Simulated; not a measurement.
# OAuNa3Rb3, PBE: a self-consistent calculation at fixed positions

Program: an electronic-structure code (development build), plane waves with its own PAW datasets. The system is an isolated atom, molecule or cluster in a periodic box.

## Input

Lengths are in Å, energies in eV and positions fractional. Keys for the starting density, mixing and convergence are left out.

```yaml
crystal:
  lattice:
    - [15.359785, 0.0, 0.0]
    - [0.0, 15.359785, 0.0]
    - [0.0, 0.0, 15.359785]
  atoms:
    - { symbol: O, position: [0.5, 0.5, 0.5] }
    - { symbol: Au, position: [0.399649588, 0.41847373, 0.5] }
    - { symbol: Na, position: [0.572999628, 0.627766668, 0.5] }
    - { symbol: Rb, position: [0.399649588, 0.599241512, 0.367862286] }
    - { symbol: Na, position: [0.54731814, 0.446998886, 0.367862286] }
    - { symbol: Rb, position: [0.399649588, 0.599241512, 0.632137714] }
    - { symbol: Na, position: [0.54731814, 0.446998886, 0.632137714] }
    - { symbol: Rb, position: [0.72066818, 0.41847373, 0.5] }
kpoints:
  mp_grid: { grid: [1, 1, 1], shift: [0.0, 0.0, 0.0] }
magnetization:
  spin_polarized: false
scf:
  occupations: { method: cold, width: 0.0328 }
  lower_state_search: "off"
hamiltonian:
  pseudopotentials: { kind: paw }
  xc: pbe
total_charge: -1
basis:
  ecutwfc: 420
```

## Result

- Free energy: -27975.3544 eV per cell, -3496.9193 eV per atom (its zero depends on the PAW datasets)
- Energy extrapolated to zero smearing: -27975.3496 eV per cell
- Valence electrons: 80
- k-points at the start of the run: 1
- Spin: not polarised

Electrons near each atom are the smooth valence density's integral over a sphere (radii in Å: O 0.95, Au 1.40, Na 1.40, Rb 1.40). The spheres may overlap, only waves up to 11 Å⁻¹ are summed, and the values aren't ionic charges.

| Atom | Electrons |
|---|---|
| O 1 | 5.61 |
| Au 2 | 17.86 |
| Na 3 | 8.29 |
| Rb 4 | 7.45 |
| Na 5 | 8.29 |
| Rb 6 | 7.45 |
| Na 7 | 8.29 |
| Rb 8 | 7.44 |

Long-wave Fourier components of the smooth valence density, as its integral over the cell times exp(-iG·r), in electrons:

| h k l | d, Å | Re | Im |
|---|---|---|---|
| 0 0 1 | 15.360 | -66.1 | 0.00 |
| 0 1 0 | 15.360 | -67.0 | -2.91 |
| 1 0 0 | 15.360 | -61.8 | -3.46 |
| 0 1 1 | 10.861 | 55.4 | 4.18 |
| 0 1 -1 | 10.861 | 55.4 | 4.18 |
| 1 0 1 | 10.861 | 50.4 | 2.14 |
| 1 0 -1 | 10.861 | 50.4 | 2.14 |
| 1 1 0 | 10.861 | 55.4 | 2.63 |
| 1 -1 0 | 10.861 | 49.1 | 2.59 |
| 1 1 1 | 8.868 | -43.2 | -2.67 |
| 1 1 -1 | 8.868 | -43.2 | -2.67 |
| 1 -1 1 | 8.868 | -42.0 | -0.96 |
| 1 -1 -1 | 8.868 | -42.0 | -0.96 |
| 0 0 2 | 7.680 | 36.7 | 0.00 |

This state isn't known to be the ground state.
